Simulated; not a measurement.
# Bi2Nd2Cs2Se6, r2SCAN: a self-consistent calculation at fixed positions

Program: an electronic-structure code (development build), plane waves with its own PAW datasets. The cell is a known structure type with other elements put in, at an estimated volume. It was generated, and needn't be a real material.

## Input

Lengths are in Å, energies in eV and positions fractional. Keys for the starting density, mixing and convergence are left out.

```yaml
crystal:
  lattice:
    - [4.371699, 0.0, 0.0]
    - [2.18585, -7.982586, 0.0]
    - [0.0, 0.0, -11.331588]
  atoms:
    - { symbol: Bi, position: [0.45548, 0.08904, 0.75] }
    - { symbol: Bi, position: [0.54452, 0.91096, 0.25] }
    - { symbol: Nd, position: [0.0, 0.0, 0.0] }
    - { symbol: Nd, position: [0.0, 0.0, 0.5] }
    - { symbol: Cs, position: [0.7432, 0.5136, 0.75] }
    - { symbol: Cs, position: [0.2568, 0.4864, 0.25] }
    - { symbol: Se, position: [0.37569, 0.24862, 0.95219] }
    - { symbol: Se, position: [0.62431, 0.75138, 0.45219] }
    - { symbol: Se, position: [0.62431, 0.75138, 0.04781] }
    - { symbol: Se, position: [0.37569, 0.24862, 0.54781] }
    - { symbol: Se, position: [0.06176, 0.87648, 0.75] }
    - { symbol: Se, position: [0.93824, 0.12352, 0.25] }
kpoints:
  mp_grid: { grid: [4, 3, 2], shift: [0.5, 0.0, 0.0] }
magnetization:
  spin_polarized: false
scf:
  occupations: { method: cold, width: 0.0492 }
  lower_state_search: standard
hamiltonian:
  pseudopotentials: { kind: paw }
  xc: r2scan
basis:
  ecutwfc: 500
```

## Result

- Free energy: -83760.6954 eV per cell, -6980.0579 eV per atom (its zero depends on the PAW datasets)
- Energy extrapolated to zero smearing: -83760.6880 eV per cell
- Valence electrons: 172
- k-points at the start of the run: 12
- Spin: not polarised

Electrons near each atom are the smooth valence density's integral over a sphere (radii in Å: Bi 1.40, Nd 1.40, Cs 1.40, Se 1.40). The spheres may overlap, only waves up to 11 Å⁻¹ are summed, and the values aren't ionic charges.

| Atom | Electrons |
|---|---|
| Bi 1 | 12.93 |
| Bi 2 | 12.93 |
| Nd 3 | 11.51 |
| Nd 4 | 11.51 |
| Cs 5 | 6.69 |
| Cs 6 | 6.69 |
| Se 7 | 15.12 |
| Se 8 | 15.12 |
| Se 9 | 15.12 |
| Se 10 | 15.12 |
| Se 11 | 15.15 |
| Se 12 | 15.15 |

Long-wave Fourier components of the smooth valence density, as its integral over the cell times exp(-iG·r), in electrons:

| h k l | d, Å | Re | Im |
|---|---|---|---|
| 0 1 0 | 7.983 | 54.3 | 0.00 |
| 0 1 1 | 6.526 | 9.17 | 0.00 |
| 0 1 -1 | 6.526 | -9.17 | 0.00 |
| 0 0 2 | 5.666 | 3.63 | 0.00 |
| 0 1 2 | 4.620 | -7.40 | 0.00 |
| 0 1 -2 | 4.620 | -7.40 | 0.00 |
| 1 0 0 | 4.216 | -15.3 | 0.00 |
| 1 1 0 | 4.216 | -15.3 | 0.00 |
| 0 2 0 | 3.991 | -15.2 | 0.00 |
| 1 0 1 | 3.952 | 16.5 | 0.00 |
| 1 0 -1 | 3.952 | -16.5 | 0.00 |
| 1 1 1 | 3.952 | -16.5 | 0.00 |
| 1 1 -1 | 3.952 | 16.5 | 0.00 |
| 0 2 1 | 3.765 | -5.80 | 0.00 |

This state isn't known to be the ground state.
